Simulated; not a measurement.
# InPd2Er, r2SCAN: a self-consistent calculation at fixed positions

Program: an electronic-structure code (development build), plane waves with its own PAW datasets. The cell is strained, with displaced atoms. It was generated, and needn't be a real material.

## Input

Lengths are in Å, energies in eV and positions fractional. Keys for the starting density, mixing and convergence are left out.

```yaml
crystal:
  lattice:
    - [-0.015373, 3.382054, 3.368347]
    - [3.444186, 0.060443, 3.292531]
    - [3.48497, 3.347021, 0.019659]
  atoms:
    - { symbol: In, position: [0.998485, 0.984556, 0.018794] }
    - { symbol: Pd, position: [0.220518, 0.251263, 0.213306] }
    - { symbol: Pd, position: [0.724203, 0.727299, 0.76171] }
    - { symbol: Er, position: [0.510584, 0.491033, 0.476772] }
kpoints:
  mp_grid: { grid: [5, 5, 5], shift: [0.5, 0.0, 0.5] }
magnetization:
  spin_polarized: true
scf:
  occupations: { method: fermi_dirac }
hamiltonian:
  pseudopotentials: { kind: paw }
  xc: r2scan
basis:
  ecutwfc: 500
```

## Result

- Free energy: -31686.2291 eV per cell, -7921.5573 eV per atom (its zero depends on the PAW datasets)
- Energy extrapolated to zero smearing: -31686.1849 eV per cell
- Valence electrons: 71
- k-points at the start of the run: 63
- Spin: collinear
- Total spin moment of the cell: about 3.0 μB

Electrons near each atom are the smooth valence density's integral over a sphere (radii in Å: In 1.40, Pd 1.40, Er 1.40). The spheres may overlap, only waves up to 11 Å⁻¹ are summed, and the values aren't ionic charges. The spin moments are the program's own, from other spheres that don't overlap.

| Atom | Electrons | Spin moment, μB |
|---|---|---|
| In 1 | 11.55 | 0.00 |
| Pd 2 | 17.36 | 0.00 |
| Pd 3 | 17.35 | 0.00 |
| Er 4 | 19.90 | 2.94 |

Long-wave Fourier components of the smooth valence density, as its integral over the cell times exp(-iG·r), in electrons:

| h k l | d, Å | Re | Im |
|---|---|---|---|
| 1 0 0 | 3.945 | -7.11 | 1.26 |
| 1 1 1 | 3.922 | -9.64 | -3.13 |
| 0 0 1 | 3.887 | -3.12 | -3.17 |
| 0 1 0 | 3.826 | -9.47 | -0.18 |
| 0 1 1 | 3.472 | -1.72 | -0.79 |
| 1 0 1 | 3.333 | -0.67 | -5.93 |
| 1 1 0 | 3.319 | -0.95 | -5.31 |
| 1 0 -1 | 2.420 | 36.6 | 0.00 |
| 1 1 2 | 2.414 | 34.6 | 9.74 |
| 1 -1 0 | 2.395 | 36.6 | -0.01 |
| 2 1 1 | 2.387 | 34.4 | 9.66 |
| 1 2 1 | 2.379 | 35.0 | 9.85 |
| 0 1 -1 | 2.319 | 34.9 | -0.02 |
| 1 -1 -1 | 2.088 | -4.15 | 2.99 |

This state isn't known to be the ground state. An open f shell has many self-consistent states, and a run often ends in a higher one.
